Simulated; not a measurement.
# Nb4B5FK, PBE +U: a self-consistent calculation at fixed positions

Program: an electronic-structure code (development build), plane waves with its own PAW datasets. The cell is a known structure type with other elements put in, at an estimated volume. It was generated, and needn't be a real material.

## Input

Lengths are in Å, energies in eV and positions fractional. Keys for the starting density, mixing and convergence are left out.

```yaml
crystal:
  lattice:
    - [4.12042, 0.0, 0.0]
    - [0.0, 4.12042, 0.0]
    - [0.0, 0.0, 8.307282]
  atoms:
    - { symbol: Nb, position: [0.5, 0.0, 0.0], spin: 1.0 }
    - { symbol: Nb, position: [0.0, 0.5, 0.0], spin: -1.0 }
    - { symbol: B, position: [0.0, 0.0, 0.0] }
    - { symbol: Nb, position: [0.5, 0.5, 0.2396], spin: -1.0 }
    - { symbol: Nb, position: [0.5, 0.5, 0.7604], spin: -1.0 }
    - { symbol: F, position: [0.5, 0.5, 0.5] }
    - { symbol: B, position: [0.0, 0.5, 0.252] }
    - { symbol: B, position: [0.5, 0.0, 0.252] }
    - { symbol: B, position: [0.0, 0.5, 0.748] }
    - { symbol: B, position: [0.5, 0.0, 0.748] }
    - { symbol: K, position: [0.0, 0.0, 0.5] }
kpoints:
  mp_grid: { grid: [5, 5, 2], shift: [0.0, 0.0, 0.0] }
magnetization:
  spin_polarized: true
scf:
  occupations: { method: cold, width: 0.0195 }
hamiltonian:
  pseudopotentials: { kind: paw }
  xc: pbe
  hubbard:
    sites: [{ species: Nb, l: d, u_eff: 2.34 }]
    projectors: all-electron-ortho-atomic
basis:
  ecutwfc: 420
```

## Result

- Free energy: -21311.3154 eV per cell, -1937.3923 eV per atom (its zero depends on the PAW datasets)
- Energy extrapolated to zero smearing: -21311.3154 eV per cell
- Valence electrons: 83
- k-points at the start of the run: 18
- Spin: collinear
- Total spin moment of the cell: about -0.1 μB

Electrons near each atom are the smooth valence density's integral over a sphere (radii in Å: Nb 1.40, B 1.15, F 0.96, K 1.40). The spheres may overlap, only waves up to 11 Å⁻¹ are summed, and the values aren't ionic charges. The spin moments are the program's own, from other spheres that don't overlap.

| Atom | Electrons | Spin moment, μB |
|---|---|---|
| Nb 1 | 12.25 | -0.01 |
| Nb 2 | 12.25 | -0.01 |
| B 3 | 3.38 | -0.01 |
| Nb 4 | 12.15 | -0.01 |
| Nb 5 | 12.15 | -0.01 |
| F 6 | 6.73 | 0.00 |
| B 7 | 3.05 | -0.01 |
| B 8 | 3.05 | -0.01 |
| B 9 | 3.05 | -0.01 |
| B 10 | 3.05 | -0.01 |
| K 11 | 7.97 | 0.00 |

Long-wave Fourier components of the smooth valence density, as its integral over the cell times exp(-iG·r), in electrons:

| h k l | d, Å | Re | Im |
|---|---|---|---|
| 0 0 1 | 8.307 | 12.8 | 0.00 |
| 0 0 2 | 4.154 | 6.66 | 0.00 |
| 0 1 0 | 4.120 | -15.6 | 0.00 |
| 1 0 0 | 4.120 | -15.6 | 0.00 |
| 0 1 1 | 3.691 | 0.67 | 0.00 |
| 0 1 -1 | 3.691 | 0.67 | 0.00 |
| 1 0 1 | 3.691 | 0.67 | 0.00 |
| 1 0 -1 | 3.691 | 0.67 | 0.00 |
| 0 1 2 | 2.925 | 14.1 | 0.00 |
| 0 1 -2 | 2.925 | 14.1 | 0.00 |
| 1 0 2 | 2.925 | 14.1 | 0.00 |
| 1 0 -2 | 2.925 | 14.1 | 0.00 |
| 1 1 0 | 2.914 | 6.14 | 0.00 |
| 1 -1 0 | 2.914 | 6.14 | 0.00 |

This state isn't known to be the ground state.
